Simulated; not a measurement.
# Ge, r2SCAN: a self-consistent calculation at fixed positions

Program: an electronic-structure code (development build), plane waves with its own PAW datasets. The system is an isolated atom, molecule or cluster in a periodic box.

## Input

Lengths are in Å, energies in eV and positions fractional. Keys for the starting density, mixing and convergence are left out.

```yaml
crystal:
  lattice:
    - [9.259523, 0.0, 0.0]
    - [0.0, 10.503301, 0.0]
    - [0.0, 0.0, 9.83707]
  atoms:
    - { symbol: Ge, position: [0.240098, 0.176496, 0.580404] }
kpoints:
  mp_grid: { grid: [1, 1, 1], shift: [0.0, 0.0, 0.0] }
magnetization:
  spin_polarized: false
scf:
  occupations: { method: fermi_dirac }
  lower_state_search: "off"
hamiltonian:
  pseudopotentials: { kind: paw }
  xc: r2scan
basis:
  ecutwfc: 500
```

## Result

- Free energy: -4298.1797 eV per cell, -4298.1797 eV per atom (its zero depends on the PAW datasets)
- Energy extrapolated to zero smearing: -4297.9887 eV per cell
- Valence electrons: 14
- k-points at the start of the run: 1
- Spin: not polarised

Electrons near each atom are the smooth valence density's integral over a sphere (radii in Å: Ge 1.40). The spheres may overlap, only waves up to 11 Å⁻¹ are summed, and the values aren't ionic charges.

| Atom | Electrons |
|---|---|
| Ge 1 | 12.31 |

Long-wave Fourier components of the smooth valence density, as its integral over the cell times exp(-iG·r), in electrons:

| h k l | d, Å | Re | Im |
|---|---|---|---|
| 0 1 0 | 10.503 | 5.97 | -12.0 |
| 0 0 1 | 9.837 | -11.7 | 6.46 |
| 1 0 0 | 9.259 | 0.82 | -13.2 |
| 0 1 1 | 7.180 | 0.56 | 12.8 |
| 0 1 -1 | 7.180 | -10.6 | 7.28 |
| 1 1 0 | 6.946 | -11.0 | -6.38 |
| 1 -1 0 | 6.946 | 11.7 | -4.96 |
| 1 0 1 | 6.742 | 5.44 | 11.5 |
| 1 0 -1 | 6.742 | -6.82 | 10.7 |
| 1 1 1 | 5.674 | 12.2 | 0.23 |
| 1 1 -1 | 5.674 | 6.31 | 10.5 |
| 1 -1 1 | 5.674 | -7.56 | 9.62 |
| 1 -1 -1 | 5.674 | -12.2 | -1.29 |
| 0 2 0 | 5.252 | -7.23 | -9.57 |

This state isn't known to be the ground state.
